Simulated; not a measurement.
# FeSnRu2, PBE: a self-consistent calculation at fixed positions

Program: an electronic-structure code (development build), plane waves with its own PAW datasets. The cell is strained, with displaced atoms. It was generated, and needn't be a real material.

## Input

Lengths are in Å, energies in eV and positions fractional. Keys for the starting density, mixing and convergence are left out.

```yaml
crystal:
  lattice:
    - [0.008887, 3.040856, 3.062826]
    - [3.071821, -0.023565, 3.095278]
    - [3.070603, 3.072089, -0.022347]
  atoms:
    - { symbol: Fe, position: [0.971481, 0.00548, 0.995549] }
    - { symbol: Sn, position: [0.45016, 0.504212, 0.534053] }
    - { symbol: Ru, position: [0.287796, 0.248124, 0.217996] }
    - { symbol: Ru, position: [0.730543, 0.768842, 0.766977] }
kpoints:
  mp_grid: { grid: [5, 5, 5], shift: [0.5, 0.5, 0.5] }
magnetization:
  spin_polarized: false
scf:
  occupations: { method: fermi_dirac }
  lower_state_search: "off"
hamiltonian:
  pseudopotentials: { kind: paw }
  xc: pbe
basis:
  ecutwfc: 420
```

## Result

- Free energy: -22260.5806 eV per cell, -5565.1451 eV per atom (its zero depends on the PAW datasets)
- Energy extrapolated to zero smearing: -22260.4557 eV per cell
- Valence electrons: 62
- k-points at the start of the run: 63
- Spin: not polarised

Electrons near each atom are the smooth valence density's integral over a sphere (radii in Å: Fe 1.40, Sn 1.40, Ru 1.40). The spheres may overlap, only waves up to 11 Å⁻¹ are summed, and the values aren't ionic charges.

| Atom | Electrons |
|---|---|
| Fe 1 | 15.85 |
| Sn 2 | 12.77 |
| Ru 3 | 15.35 |
| Ru 4 | 15.31 |

Long-wave Fourier components of the smooth valence density, as the integral over the cell of the density times exp(-iG·r), in electrons:

| h k l | d, Å | Re | Im |
|---|---|---|---|
| 0 1 0 | 3.572 | 4.62 | -0.26 |
| 0 0 1 | 3.571 | 6.81 | 2.50 |
| 1 1 1 | 3.537 | 2.15 | 1.52 |
| 1 0 0 | 3.523 | -0.52 | -0.41 |
| 1 1 0 | 3.090 | -0.06 | 6.30 |
| 1 0 1 | 3.068 | -0.11 | 3.44 |
| 0 1 1 | 3.067 | 0.42 | -1.96 |
| 0 1 -1 | 2.197 | 28.1 | -0.82 |
| 1 2 1 | 2.180 | 27.8 | -0.01 |
| 1 0 -1 | 2.173 | 26.3 | 2.97 |
| 1 1 2 | 2.172 | 27.4 | 0.78 |
| 1 -1 0 | 2.166 | 26.9 | 3.77 |
| 2 1 1 | 2.158 | 26.5 | 3.70 |
| 1 2 0 | 1.871 | 3.70 | -0.45 |

This state isn't known to be the ground state. Spin polarisation was switched off, and a magnetic state may lie much lower.
